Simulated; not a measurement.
# CrCs2F6, PBE +U: a self-consistent calculation at fixed positions

Program: an electronic-structure code (development build), plane waves with its own PAW datasets. The cell is a known structure type with other elements put in, at an estimated volume. It was generated, and needn't be a real material.

## Input

Lengths are in Å, energies in eV and positions fractional. Keys for the starting density, mixing and convergence are left out.

```yaml
crystal:
  lattice:
    - [0.0, 4.46621708, 4.46621708]
    - [4.46621708, 0.0, 4.46621708]
    - [4.46621708, 4.46621708, 0.0]
  atoms:
    - { symbol: Cr, position: [0.0, 0.0, 0.0], spin: 2.0 }
    - { symbol: Cs, position: [0.25, 0.25, 0.25] }
    - { symbol: Cs, position: [0.75, 0.75, 0.75] }
    - { symbol: F, position: [0.795639785, 0.204360215, 0.204360215] }
    - { symbol: F, position: [0.204360215, 0.795639785, 0.795639785] }
    - { symbol: F, position: [0.204360215, 0.795639785, 0.204360215] }
    - { symbol: F, position: [0.795639785, 0.204360215, 0.795639785] }
    - { symbol: F, position: [0.204360215, 0.204360215, 0.795639785] }
    - { symbol: F, position: [0.795639785, 0.795639785, 0.204360215] }
kpoints:
  mp_grid: { grid: [4, 4, 4], shift: [0.0, 0.0, 0.0] }
magnetization:
  spin_polarized: true
scf:
  occupations: { method: fermi_dirac, width: 0.0605 }
hamiltonian:
  pseudopotentials: { kind: paw }
  xc: pbe
  hubbard:
    projectors: all-electron-ortho-atomic
    sites: [{ species: Cr, l: d, u_eff: 5.27 }]
basis:
  ecutwfc: 420
```

## Result

- Free energy: -19573.6282 eV per cell, -2174.8476 eV per atom (its zero depends on the PAW datasets)
- Energy extrapolated to zero smearing: -19573.6282 eV per cell
- Valence electrons: 74
- k-points at the start of the run: 36 (the crystal's symmetry wasn't imposed)
- Spin: collinear
- Total spin moment of the cell: about 2.0 μB

Electrons near each atom are the smooth valence density's integral over a sphere (radii in Å: Cr 1.40, Cs 1.40, F 0.96). The spheres may overlap, only waves up to 11 Å⁻¹ are summed, and the values aren't ionic charges. The spin moments are the program's own, from other spheres that don't overlap.

| Atom | Electrons | Spin moment, μB |
|---|---|---|
| Cr 1 | 15.24 | 1.66 |
| Cs 2 | 6.70 | 0.00 |
| Cs 3 | 6.70 | 0.00 |
| F 4 | 6.72 | -0.01 |
| F 5 | 6.72 | -0.01 |
| F 6 | 6.72 | -0.01 |
| F 7 | 6.72 | -0.01 |
| F 8 | 6.72 | -0.01 |
| F 9 | 6.72 | -0.01 |

Eigenvalues of the Hubbard occupation matrices (spin up; spin down):

- Cr 1 3d: 0.27 0.35 0.35 0.97 0.97; 0.13 0.13 0.17 0.29 0.29

Long-wave Fourier components of the smooth valence density, as its integral over the cell times exp(-iG·r), in electrons:

| h k l | d, Å | Re | Im |
|---|---|---|---|
| 0 0 1 | 5.157 | 22.6 | 0.00 |
| 0 1 0 | 5.157 | 22.6 | 0.00 |
| 1 0 0 | 5.157 | 22.6 | 0.00 |
| 1 1 1 | 5.157 | 22.6 | 0.00 |
| 0 1 1 | 4.466 | 15.2 | 0.00 |
| 1 0 1 | 4.466 | 15.2 | 0.00 |
| 1 1 0 | 4.466 | 15.2 | 0.00 |
| 1 2 1 | 3.158 | 8.34 | 0.00 |
| 2 1 1 | 3.158 | 8.27 | 0.00 |
| 0 1 -1 | 3.158 | 8.34 | 0.00 |
| 1 0 -1 | 3.158 | 8.27 | 0.00 |
| 1 1 2 | 3.158 | 8.27 | 0.00 |
| 1 -1 0 | 3.158 | 8.34 | 0.00 |
| 0 1 2 | 2.693 | 6.39 | 0.00 |

This state isn't known to be the ground state.
